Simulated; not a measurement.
# Br4Sr2, a composed functional: a self-consistent calculation at fixed positions

Program: an electronic-structure code (development build), plane waves with its own PAW datasets. The cell is a known structure type with other elements put in, then strained and with its atoms displaced. It was generated, and needn't be a real material.

## Input

Lengths are in Å, energies in eV and positions fractional. Keys for the starting density, mixing and convergence are left out.

```yaml
crystal:
  lattice:
    - [6.687165, 0.033612, 0.015644]
    - [0.035077, 6.96168, 0.023393]
    - [0.010317, 0.014783, 4.433205]
  atoms:
    - { symbol: Br, position: [0.280637, 0.328316, 0.966047] }
    - { symbol: Br, position: [0.674822, 0.672053, 0.969373] }
    - { symbol: Br, position: [0.779542, 0.140947, 0.533694] }
    - { symbol: Br, position: [0.255145, 0.849639, 0.529215] }
    - { symbol: Sr, position: [0.994378, 0.006614, 0.020351] }
    - { symbol: Sr, position: [0.468343, 0.510951, 0.446427] }
kpoints:
  mp_grid: { grid: [2, 2, 2], shift: [0, 0, 0] }
magnetization:
  spin_polarized: false
scf:
  occupations: { method: methfessel_paxton, width: 0.0551 }
hamiltonian:
  pseudopotentials: { kind: paw }
  xc:
    exchange: pbe
    correlation: pbe
    exx: { coeff: 0.222, omega: 0.311 }
basis:
  ecutwfc: 420
```

## Result

The hybrid ran on the mesh above. Its free energy and density were then corrected to a 3×3×4 mesh, by adding the change that a PBE run showed between the two meshes.

- Free energy: -18244.6528 eV per cell, -3040.7755 eV per atom (its zero depends on the PAW datasets)
- Valence electrons: 48
- k-points at the start of the run: 8
- Spin: not polarised

Electrons near each atom are the smooth valence density's integral over a sphere (radii in Å: Br 1.40, Sr 1.40). The spheres may overlap, only waves up to 11 Å⁻¹ are summed, and the values aren't ionic charges.

| Atom | Electrons |
|---|---|
| Br 1 | 6.21 |
| Br 2 | 6.20 |
| Br 3 | 6.20 |
| Br 4 | 6.20 |
| Sr 5 | 8.06 |
| Sr 6 | 8.12 |

Long-wave Fourier components of the smooth valence density, as its integral over the cell times exp(-iG·r), in electrons:

| h k l | d, Å | Re | Im |
|---|---|---|---|
| 0 1 0 | 6.961 | 1.67 | 0.47 |
| 1 0 0 | 6.687 | -2.82 | -1.94 |
| 1 1 0 | 4.847 | 15.4 | -0.82 |
| 1 -1 0 | 4.798 | 15.9 | 4.84 |
| 0 0 1 | 4.433 | 0.29 | 0.83 |
| 0 1 1 | 3.751 | 2.75 | 0.58 |
| 0 1 -1 | 3.728 | 2.28 | -2.14 |
| 1 0 1 | 3.703 | 7.45 | 1.80 |
| 1 0 -1 | 3.687 | 8.02 | 0.24 |
| 0 2 0 | 3.481 | 4.89 | -1.33 |
| 2 0 0 | 3.343 | -1.87 | 2.41 |
| 1 1 1 | 3.284 | -9.49 | -2.99 |
| 1 -1 -1 | 3.258 | 11.6 | 1.26 |
| 1 1 -1 | 3.258 | -10.0 | 1.26 |

This state isn't known to be the ground state.
